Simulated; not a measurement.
# S8Rh4, PBE: a self-consistent calculation at fixed positions

Program: an electronic-structure code (development build), plane waves with its own PAW datasets. The cell is strained, with displaced atoms. It was generated, and needn't be a real material.

## Input

Lengths are in Å, energies in eV and positions fractional. Keys for the starting density, mixing and convergence are left out.

```yaml
crystal:
  lattice:
    - [5.57789, 0.006871, 0.004733]
    - [0.006871, 5.575304, -0.004522]
    - [0.004733, -0.004522, 5.585129]
  atoms:
    - { symbol: S, position: [0.368353, 0.411983, 0.377117] }
    - { symbol: S, position: [0.069399, 0.622136, 0.839652] }
    - { symbol: S, position: [0.867782, 0.114401, 0.608676] }
    - { symbol: S, position: [0.603753, 0.873553, 0.125816] }
    - { symbol: S, position: [0.629747, 0.609754, 0.653929] }
    - { symbol: S, position: [0.886784, 0.361511, 0.10327] }
    - { symbol: S, position: [0.102634, 0.910178, 0.412805] }
    - { symbol: S, position: [0.407422, 0.106301, 0.855891] }
    - { symbol: Rh, position: [0.995584, 0.019648, 0.986024] }
    - { symbol: Rh, position: [0.48832, 0.020305, 0.454395] }
    - { symbol: Rh, position: [0.509534, 0.482045, 0.025663] }
    - { symbol: Rh, position: [0.98283, 0.493801, 0.464519] }
kpoints:
  mp_grid: { grid: [3, 3, 3], shift: [0.5, 0.5, 0.5] }
magnetization:
  spin_polarized: false
scf:
  occupations: { method: fermi_dirac }
  lower_state_search: "off"
hamiltonian:
  pseudopotentials: { kind: paw }
  xc: pbe
basis:
  ecutwfc: 420
```

## Result

- Free energy: -32829.7111 eV per cell, -2735.8093 eV per atom (its zero depends on the PAW datasets)
- Energy extrapolated to zero smearing: -32829.5897 eV per cell
- Valence electrons: 116
- k-points at the start of the run: 14
- Spin: not polarised

Electrons near each atom are the smooth valence density's integral over a sphere (radii in Å: S 1.32, Rh 1.40). The spheres may overlap, only waves up to 11 Å⁻¹ are summed, and the values aren't ionic charges.

| Atom | Electrons |
|---|---|
| S 1 | 5.78 |
| S 2 | 5.50 |
| S 3 | 5.78 |
| S 4 | 5.75 |
| S 5 | 5.51 |
| S 6 | 5.94 |
| S 7 | 5.71 |
| S 8 | 5.52 |
| Rh 9 | 16.74 |
| Rh 10 | 16.90 |
| Rh 11 | 16.84 |
| Rh 12 | 16.90 |

Long-wave Fourier components of the smooth valence density, as its integral over the cell times exp(-iG·r), in electrons:

| h k l | d, Å | Re | Im |
|---|---|---|---|
| 0 0 1 | 5.585 | -0.49 | -5.89 |
| 1 0 0 | 5.578 | 0.59 | 3.71 |
| 0 1 0 | 5.575 | 0.29 | -5.83 |
| 1 0 1 | 3.950 | -2.00 | 6.74 |
| 0 1 -1 | 3.949 | 1.42 | -3.13 |
| 1 1 0 | 3.948 | -0.29 | -2.11 |
| 1 0 -1 | 3.943 | -0.27 | -2.21 |
| 0 1 1 | 3.943 | -1.84 | 0.85 |
| 1 -1 0 | 3.938 | -0.15 | -3.42 |
| 1 1 1 | 3.224 | 34.3 | 2.94 |
| 1 1 -1 | 3.224 | 35.2 | -4.66 |
| 1 -1 1 | 3.222 | 36.3 | 6.31 |
| 1 -1 -1 | 3.215 | 33.2 | -1.10 |
| 0 0 2 | 2.793 | 36.6 | 8.13 |

This state isn't known to be the ground state.
